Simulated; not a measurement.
# Mg2Mn4Al8, a composed functional +U: a self-consistent calculation at fixed positions

Program: an electronic-structure code (development build), plane waves with its own PAW datasets. The cell is a known structure type with other elements put in, at an estimated volume. It was generated, and needn't be a real material.

## Input

Lengths are in Å, energies in eV and positions fractional. Keys for the starting density, mixing and convergence are left out.

```yaml
crystal:
  lattice:
    - [0.0, 6.406814, 0.0]
    - [6.406814, 0.0, 0.0]
    - [3.203407, 3.203407, -5.193021]
  atoms:
    - { symbol: Mg, position: [0.0, 0.0, 0.0] }
    - { symbol: Mg, position: [0.75, 0.25, 0.5] }
    - { symbol: Mn, position: [0.875, 0.625, 0.75] }
    - { symbol: Mn, position: [0.375, 0.625, 0.25] }
    - { symbol: Mn, position: [0.375, 0.625, 0.75] }
    - { symbol: Mn, position: [0.375, 0.125, 0.25] }
    - { symbol: Al, position: [0.624, 0.377, 0.246] }
    - { symbol: Al, position: [0.127, 0.38, 0.746] }
    - { symbol: Al, position: [0.13, 0.377, 0.246] }
    - { symbol: Al, position: [0.127, 0.874, 0.746] }
    - { symbol: Al, position: [0.126, 0.873, 0.254] }
    - { symbol: Al, position: [0.623, 0.376, 0.754] }
    - { symbol: Al, position: [0.62, 0.873, 0.254] }
    - { symbol: Al, position: [0.623, 0.87, 0.754] }
kpoints:
  mp_grid: { grid: [4, 4, 4], shift: [0.0, 0.0, 0.5] }
magnetization:
  spin_polarized: false
scf:
  occupations: { method: cold, width: 0.0578 }
  lower_state_search: "off"
hamiltonian:
  pseudopotentials: { kind: paw }
  xc: { exchange: b88, correlation: lyp }
  hubbard:
    projectors: all-electron-ortho-atomic
    sites: [{ species: Mn, l: d, u_eff: 3.6 }]
basis:
  ecutwfc: 420
```

## Result

- Free energy: -23767.5577 eV per cell, -1697.6827 eV per atom (its zero depends on the PAW datasets)
- Energy extrapolated to zero smearing: -23767.5577 eV per cell
- Valence electrons: 104
- k-points at the start of the run: 11
- Spin: not polarised

Electrons near each atom are the smooth valence density's integral over a sphere (radii in Å: Mg 1.40, Mn 1.40, Al 1.40). The spheres may overlap, only waves up to 11 Å⁻¹ are summed, and the values aren't ionic charges.

| Atom | Electrons |
|---|---|
| Mg 1 | 10.06 |
| Mg 2 | 10.06 |
| Mn 3 | 15.02 |
| Mn 4 | 15.02 |
| Mn 5 | 15.02 |
| Mn 6 | 15.02 |
| Al 7 | 2.57 |
| Al 8 | 2.57 |
| Al 9 | 2.57 |
| Al 10 | 2.57 |
| Al 11 | 2.57 |
| Al 12 | 2.57 |
| Al 13 | 2.57 |
| Al 14 | 2.57 |

Eigenvalues of the Hubbard occupation matrices (for one spin):

- Mn 3 3d: 0.26 0.37 0.82 0.83 0.88
- Mn 4 3d: 0.26 0.37 0.82 0.83 0.88
- Mn 5 3d: 0.26 0.37 0.82 0.83 0.88
- Mn 6 3d: 0.26 0.37 0.82 0.83 0.88

Long-wave Fourier components of the smooth valence density, as its integral over the cell times exp(-iG·r), in electrons:

| h k l | d, Å | Re | Im |
|---|---|---|---|
| 0 1 0 | 5.453 | -10.3 | 10.3 |
| 0 1 1 | 5.453 | -10.3 | -10.3 |
| 1 0 0 | 5.453 | -10.3 | -10.3 |
| 1 0 1 | 5.453 | -10.3 | 10.3 |
| 1 1 0 | 3.414 | 15.1 | 0.00 |
| 1 1 2 | 3.414 | 15.1 | 0.00 |
| 1 -1 1 | 3.414 | 15.1 | 0.00 |
| 1 -1 -1 | 3.414 | 15.1 | 0.00 |
| 0 2 1 | 3.203 | 14.9 | 0.00 |
| 2 0 1 | 3.203 | 14.9 | 0.00 |
| 0 1 2 | 3.046 | 22.2 | -22.2 |
| 0 1 -1 | 3.046 | 22.2 | 22.2 |
| 1 0 2 | 3.046 | 22.2 | 22.2 |
| 1 0 -1 | 3.046 | 22.2 | -22.2 |

This state isn't known to be the ground state.
